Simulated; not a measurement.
# Nd4Sb4Au4, r2SCAN: a self-consistent calculation at fixed positions

Program: an electronic-structure code (development build), plane waves with its own PAW datasets. The cell is a slab in vacuum. It was generated, and needn't be a real material.

## Input

Lengths are in Å, energies in eV and positions fractional. Keys for the starting density, mixing and convergence are left out.

```yaml
crystal:
  lattice:
    - [17.608316, 0.0, 0.0]
    - [-0.635963, 4.648978, 0.0]
    - [0.0, 0.0, 11.741768]
  atoms:
    - { symbol: Nd, position: [0.9685, 0.324046, 0.215649] }
    - { symbol: Nd, position: [0.496573, 0.075403, 0.042534] }
    - { symbol: Sb, position: [0.103671, 0.365651, 0.026223] }
    - { symbol: Sb, position: [0.565098, 0.131714, 0.304555] }
    - { symbol: Sb, position: [0.372583, 0.529962, 0.119132] }
    - { symbol: Sb, position: [0.880394, 0.759846, 0.060624] }
    - { symbol: Au, position: [0.629948, 0.648047, 0.212342] }
    - { symbol: Au, position: [0.136825, 0.910199, 0.158071] }
    - { symbol: Au, position: [0.799742, 0.732543, 0.269554] }
    - { symbol: Au, position: [0.308635, 0.003658, 0.212102] }
    - { symbol: Nd, position: [0.207107, 0.430216, 0.300808] }
    - { symbol: Nd, position: [0.730917, 0.190344, 0.130021] }
kpoints:
  mp_grid: { grid: [1, 4, 1], shift: [0.0, 0.0, 0.0] }
magnetization:
  spin_polarized: false
scf:
  occupations: { method: fermi_dirac }
  lower_state_search: standard
hamiltonian:
  pseudopotentials: { kind: paw }
  xc: r2scan
basis:
  ecutwfc: 500
```

## Result

- Free energy: -108019.0650 eV per cell, -9001.5887 eV per atom (its zero depends on the PAW datasets)
- Energy extrapolated to zero smearing: -108018.1759 eV per cell
- Valence electrons: 192
- k-points at the start of the run: 3
- Spin: not polarised

Electrons near each atom are the smooth valence density's integral over a sphere (radii in Å: Nd 1.40, Sb 1.40, Au 1.40). The spheres may overlap, only waves up to 11 Å⁻¹ are summed, and the values aren't ionic charges.

| Atom | Electrons |
|---|---|
| Nd 1 | 11.43 |
| Nd 2 | 11.44 |
| Sb 3 | 12.98 |
| Sb 4 | 12.99 |
| Sb 5 | 13.05 |
| Sb 6 | 13.04 |
| Au 7 | 17.82 |
| Au 8 | 17.78 |
| Au 9 | 17.78 |
| Au 10 | 17.81 |
| Nd 11 | 11.45 |
| Nd 12 | 11.43 |

Long-wave Fourier components of the smooth valence density, as the integral over the cell of the density times exp(-iG·r), in electrons:

| h k l | d, Å | Re | Im |
|---|---|---|---|
| 1 0 0 | 17.446 | -1.16 | -1.02 |
| 0 0 1 | 11.742 | 70.2 | -139 |
| 1 0 1 | 9.741 | 10.4 | -1.30 |
| 1 0 -1 | 9.741 | 5.35 | -12.5 |
| 2 0 0 | 8.723 | -16.7 | -12.7 |
| 2 0 1 | 7.002 | -3.37 | 26.9 |
| 2 0 -1 | 7.002 | 17.2 | -22.0 |
| 0 0 2 | 5.871 | -50.4 | -59.2 |
| 3 0 0 | 5.815 | -13.4 | 3.50 |
| 1 0 2 | 5.564 | 1.70 | -11.8 |
| 1 0 -2 | 5.564 | 17.2 | -2.07 |
| 3 0 1 | 5.211 | 5.87 | -21.2 |
| 3 0 -1 | 5.211 | -19.0 | -18.4 |
| 2 0 2 | 4.870 | 35.3 | 12.7 |

This state isn't known to be the ground state. Spin polarisation was switched off, and a magnetic state may lie much lower.
